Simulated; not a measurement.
# Au, PBE: a self-consistent calculation at fixed positions

Program: an electronic-structure code (development build), plane waves with its own PAW datasets. The system is an isolated atom, molecule or cluster in a periodic box.

## Input

Lengths are in Å, energies in eV and positions fractional. Keys for the starting density, mixing and convergence are left out.

```yaml
crystal:
  lattice:
    - [9.521898, 0.0, 0.0]
    - [0.0, 6.110751, 0.0]
    - [0.0, 0.0, 5.736742]
  atoms:
    - { symbol: Au, position: [0.690138, 0.311705, 0.152956] }
kpoints:
  mp_grid: { grid: [1, 1, 1], shift: [0.0, 0.0, 0.0] }
magnetization:
  spin_polarized: false
scf:
  occupations: { method: fermi_dirac }
  lower_state_search: "off"
hamiltonian:
  pseudopotentials: { kind: paw }
  xc: pbe
basis:
  ecutwfc: 420
```

## Result

- Free energy: -13146.4094 eV per cell, -13146.4094 eV per atom (its zero depends on the PAW datasets)
- Energy extrapolated to zero smearing: -13146.3399 eV per cell
- Valence electrons: 19
- k-points at the start of the run: 1
- Spin: not polarised

Electrons near each atom are the smooth valence density's integral over a sphere (radii in Å: Au 1.40). The spheres may overlap, only waves up to 11 Å⁻¹ are summed, and the values aren't ionic charges.

| Atom | Electrons |
|---|---|
| Au 1 | 17.53 |

Long-wave Fourier components of the smooth valence density, as its integral over the cell times exp(-iG·r), in electrons:

| h k l | d, Å | Re | Im |
|---|---|---|---|
| 1 0 0 | 9.522 | -6.62 | 16.8 |
| 0 1 0 | 6.111 | -6.32 | -15.5 |
| 0 0 1 | 5.737 | 9.41 | -13.5 |
| 1 1 0 | 5.143 | 15.9 | -0.18 |
| 1 -1 0 | 5.143 | -11.5 | -11.0 |
| 1 0 1 | 4.914 | 8.64 | 13.1 |
| 1 0 -1 | 4.914 | -15.2 | 3.62 |
| 2 0 0 | 4.761 | -11.3 | -10.6 |
| 0 1 1 | 4.183 | -14.3 | -3.22 |
| 0 1 -1 | 4.183 | 7.93 | -12.3 |
| 1 1 1 | 3.829 | 7.87 | -11.5 |
| 1 1 -1 | 3.829 | 8.14 | 11.4 |
| 1 -1 1 | 3.829 | -13.7 | 2.74 |
| 1 -1 -1 | 3.829 | 2.14 | -13.8 |

This state isn't known to be the ground state.
